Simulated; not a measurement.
# Zn4Si2O8, a composed functional: a self-consistent calculation at fixed positions

Program: an electronic-structure code (development build), plane waves with its own PAW datasets. The cell is disordered. It was generated, and needn't be a real material.

## Input

Lengths are in Å, energies in eV and positions fractional. Keys for the starting density, mixing and convergence are left out.

```yaml
crystal:
  lattice:
    - [5.546216, -0.609764, -0.085461]
    - [0.986774, 6.003227, -0.518132]
    - [-0.123596, -0.262988, 4.921199]
  atoms:
    - { symbol: Zn, position: [0.03926, 0.628686, 0.865646] }
    - { symbol: Zn, position: [0.286323, 0.29932, 0.561873] }
    - { symbol: Zn, position: [0.898313, 0.374061, 0.235741] }
    - { symbol: Zn, position: [0.321765, 0.180638, 0.041338] }
    - { symbol: Si, position: [0.778086, 0.817028, 0.495023] }
    - { symbol: Si, position: [0.728786, 0.953937, 0.023308] }
    - { symbol: O, position: [0.095898, 0.926359, 0.207866] }
    - { symbol: O, position: [0.450099, 0.527558, 0.929854] }
    - { symbol: O, position: [0.696775, 0.454913, 0.66016] }
    - { symbol: O, position: [0.414727, 0.941543, 0.362196] }
    - { symbol: O, position: [0.138251, 0.954117, 0.618983] }
    - { symbol: O, position: [0.507506, 0.499771, 0.308489] }
    - { symbol: O, position: [0.384462, 0.819125, 0.834561] }
    - { symbol: O, position: [0.22348, 0.683792, 0.383091] }
kpoints:
  mp_grid: { grid: [3, 3, 4], shift: [0.0, 0.5, 0.0] }
magnetization:
  spin_polarized: false
scf:
  occupations: { method: fermi_dirac }
  lower_state_search: "off"
hamiltonian:
  pseudopotentials: { kind: paw }
  xc: { exchange: { slater: 0.66, rpbe: 0.34 }, correlation: pbe }
basis:
  ecutwfc: 420
```

## Result

- Free energy: -18632.8727 eV per cell, -1330.9195 eV per atom (its zero depends on the PAW datasets)
- Energy extrapolated to zero smearing: -18632.7648 eV per cell
- Valence electrons: 104
- k-points at the start of the run: 19
- Spin: not polarised

Electrons near each atom are the smooth valence density's integral over a sphere (radii in Å: Zn 1.40, Si 1.40, O 0.95). The spheres may overlap, only waves up to 11 Å⁻¹ are summed, and the values aren't ionic charges.

| Atom | Electrons |
|---|---|
| Zn 1 | 11.11 |
| Zn 2 | 11.12 |
| Zn 3 | 11.01 |
| Zn 4 | 11.18 |
| Si 5 | 2.91 |
| Si 6 | 3.07 |
| O 7 | 5.39 |
| O 8 | 5.28 |
| O 9 | 5.30 |
| O 10 | 5.36 |
| O 11 | 5.34 |
| O 12 | 5.30 |
| O 13 | 5.34 |
| O 14 | 5.28 |

Long-wave Fourier components of the smooth valence density, as the integral over the cell of the density times exp(-iG·r), in electrons:

| h k l | d, Å | Re | Im |
|---|---|---|---|
| 0 1 0 | 6.037 | -10.6 | -0.98 |
| 1 0 0 | 5.570 | -0.46 | -26.1 |
| 0 0 1 | 4.879 | 1.02 | -4.38 |
| 1 1 0 | 4.200 | -1.82 | -6.49 |
| 0 1 -1 | 4.083 | 7.95 | 5.39 |
| 1 -1 0 | 3.995 | -0.31 | -17.4 |
| 1 0 -1 | 3.720 | -1.51 | 2.33 |
| 1 0 1 | 3.622 | 4.85 | -0.52 |
| 0 1 1 | 3.559 | -8.06 | -1.53 |
| 1 1 -1 | 3.386 | 4.52 | 6.92 |
| 1 -1 1 | 3.208 | -0.87 | 2.06 |
| 0 2 0 | 3.018 | 3.13 | 9.38 |
| 1 1 1 | 3.013 | -13.6 | -0.33 |
| 1 -1 -1 | 2.986 | -7.02 | -6.71 |

This state isn't known to be the ground state.
